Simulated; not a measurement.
# PtMnF6, r2SCAN with spin-orbit coupling: a self-consistent calculation at fixed positions

Program: an electronic-structure code (development build), plane waves with its own PAW datasets. The cell is a known structure type with other elements put in, at an estimated volume. It was generated, and needn't be a real material.

## Input

Lengths are in Å, energies in eV and positions fractional. Keys for the starting density, mixing and convergence are left out.

```yaml
crystal:
  lattice:
    - [5.089851, 0.0, 0.0]
    - [-2.544926, 4.407943, 0.0]
    - [0.0, -2.938626, 4.686053]
  atoms:
    - { symbol: Pt, position: [0.0, 0.0, 0.0] }
    - { symbol: Mn, position: [0.5, 0.0, 0.5], spin: 4.5, spin_axis: [0.0, -0.53128, 0.8472] }
    - { symbol: F, position: [0.236, 0.876, 0.751] }
    - { symbol: F, position: [0.875, 0.111, 0.751] }
    - { symbol: F, position: [0.64, 0.515, 0.751] }
    - { symbol: F, position: [0.764, 0.124, 0.249] }
    - { symbol: F, position: [0.125, 0.889, 0.249] }
    - { symbol: F, position: [0.36, 0.485, 0.249] }
kpoints:
  mp_grid: { grid: [4, 5, 4], shift: [0.5, 0.5, 0.0] }
magnetization:
  noncollinear: true
  spin_orbit: true
scf:
  occupations: { method: fermi_dirac }
hamiltonian:
  pseudopotentials: { kind: paw_fr }
  xc: r2scan
basis:
  ecutwfc: 500
```

## Result

- Free energy: -21272.5065 eV per cell, -2659.0633 eV per atom (its zero depends on the PAW datasets)
- Energy extrapolated to zero smearing: -21272.5063 eV per cell
- Valence electrons: 75
- k-points at the start of the run: 40
- Spin: spinor wavefunctions
- Total spin moment of the cell: about (0.0, -2.6, 4.2) μB

Electrons near each atom are the smooth valence density's integral over a sphere (radii in Å: Pt 1.40, Mn 1.40, F 0.96). The spheres may overlap, only waves up to 11 Å⁻¹ are summed, and the values aren't ionic charges. The spin moments are the program's own, under a smooth weight round each atom that overlaps its neighbours', so an atom can show some of a neighbour's spin and they needn't add up to the total.

| Atom | Electrons | Spin moment (x, y, z), μB |
|---|---|---|
| Pt 1 | 17.68 | -0.01, -0.09, 0.15 |
| Mn 2 | 14.40 | 0.00, -2.23, 3.56 |
| F 3 | 6.78 | 0.00, -0.11, 0.17 |
| F 4 | 6.78 | 0.00, -0.11, 0.17 |
| F 5 | 6.78 | 0.00, -0.11, 0.17 |
| F 6 | 6.78 | 0.00, -0.11, 0.17 |
| F 7 | 6.78 | 0.00, -0.11, 0.17 |
| F 8 | 6.78 | 0.00, -0.11, 0.17 |

Long-wave Fourier components of the smooth valence density, as its integral over the cell times exp(-iG·r), in electrons:

| h k l | d, Å | Re | Im |
|---|---|---|---|
| 0 0 1 | 4.686 | 1.88 | 0.00 |
| 0 1 -1 | 4.206 | 3.31 | 0.00 |
| 1 -1 0 | 4.206 | 3.31 | 0.00 |
| 1 0 0 | 4.206 | 3.31 | 0.00 |
| 0 1 0 | 3.734 | 29.5 | 0.00 |
| 1 -1 1 | 3.734 | 29.5 | 0.00 |
| 1 0 -1 | 3.734 | 29.5 | 0.00 |
| 1 -1 -1 | 2.748 | 14.5 | 0.00 |
| 1 0 1 | 2.748 | 14.5 | 0.00 |
| 0 1 -2 | 2.748 | 14.5 | 0.00 |
| 1 -2 1 | 2.545 | 4.75 | 0.00 |
| 1 1 -1 | 2.545 | 4.75 | 0.00 |
| 2 -1 0 | 2.545 | 4.75 | 0.00 |
| 0 1 1 | 2.370 | -1.97 | 0.00 |

This state isn't known to be the ground state.
